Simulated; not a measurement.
# C2O2N4H8, r2SCAN: a self-consistent calculation at fixed positions

Program: an electronic-structure code (development build), plane waves with its own PAW datasets. The cell matches entry 1008787 of the Crystallography Open Database, at 1.008 times its volume per atom.

## Input

Lengths are in Å, energies in eV and positions fractional. Keys for the starting density, mixing and convergence are left out.

```yaml
crystal:
  lattice:
    - [5.58712287, 0.0, 0.0]
    - [0.0, 5.58712287, 0.0]
    - [0.0, 0.0, 4.6987182]
  atoms:
    - { symbol: C, position: [0.0, 0.5, 0.3265] }
    - { symbol: C, position: [0.5, 0.0, 0.6735] }
    - { symbol: O, position: [0.0, 0.5, 0.5949] }
    - { symbol: O, position: [0.5, 0.0, 0.4051] }
    - { symbol: "N", position: [0.1455, 0.6455, 0.177] }
    - { symbol: "N", position: [0.6455, 0.8545, 0.823] }
    - { symbol: "N", position: [0.8545, 0.3545, 0.177] }
    - { symbol: "N", position: [0.3545, 0.1455, 0.823] }
    - { symbol: H, position: [0.2571, 0.7571, 0.2808] }
    - { symbol: H, position: [0.7571, 0.7429, 0.7192] }
    - { symbol: H, position: [0.7429, 0.2429, 0.2808] }
    - { symbol: H, position: [0.2429, 0.2571, 0.7192] }
    - { symbol: H, position: [0.1433, 0.6433, 0.9589] }
    - { symbol: H, position: [0.6433, 0.8567, 0.0411] }
    - { symbol: H, position: [0.8567, 0.3567, 0.9589] }
    - { symbol: H, position: [0.3567, 0.1433, 0.0411] }
kpoints:
  mp_grid: { grid: [3, 3, 4], shift: [0.0, 0.0, 0.5] }
magnetization:
  spin_polarized: false
scf:
  occupations: { method: fermi_dirac }
  lower_state_search: "off"
hamiltonian:
  pseudopotentials: { kind: paw }
  xc: r2scan
basis:
  ecutwfc: 500
```

## Result

- Free energy: -3310.8433 eV per cell, -206.9277 eV per atom (its zero depends on the PAW datasets)
- Energy extrapolated to zero smearing: -3310.8433 eV per cell
- Valence electrons: 48
- k-points at the start of the run: 6
- Spin: not polarised

Electrons near each atom are the smooth valence density's integral over a sphere (radii in Å: C 1.06, O 0.95, N 1.02, H 0.66). The spheres may overlap, only waves up to 11 Å⁻¹ are summed, and the values aren't ionic charges.

| Atom | Electrons |
|---|---|
| C 1 | 5.57 |
| C 2 | 5.57 |
| O 3 | 6.00 |
| O 4 | 6.00 |
| N 5 | 5.65 |
| N 6 | 5.65 |
| N 7 | 5.65 |
| N 8 | 5.65 |
| H 9 | 0.96 |
| H 10 | 0.96 |
| H 11 | 0.96 |
| H 12 | 0.96 |
| H 13 | 0.93 |
| H 14 | 0.93 |
| H 15 | 0.93 |
| H 16 | 0.93 |

Long-wave Fourier components of the smooth valence density, as its integral over the cell times exp(-iG·r), in electrons:

| h k l | d, Å | Re | Im |
|---|---|---|---|
| 0 0 1 | 4.699 | -1.63 | 0.00 |
| 1 1 0 | 3.951 | -22.5 | 0.00 |
| 1 -1 0 | 3.951 | -22.5 | 0.00 |
| 0 1 1 | 3.596 | 0.00 | 6.81 |
| 0 1 -1 | 3.596 | 0.00 | -6.81 |
| 1 0 1 | 3.596 | 0.00 | -6.81 |
| 1 0 -1 | 3.596 | 0.00 | 6.81 |
| 1 1 1 | 3.024 | 6.36 | -9.70 |
| 1 1 -1 | 3.024 | 6.36 | 9.70 |
| 1 -1 1 | 3.024 | 6.36 | 9.70 |
| 1 -1 -1 | 3.024 | 6.36 | -9.70 |
| 0 2 0 | 2.794 | 6.58 | 0.00 |
| 2 0 0 | 2.794 | 6.58 | 0.00 |
| 1 2 0 | 2.499 | -10.3 | 0.00 |

This state isn't known to be the ground state.
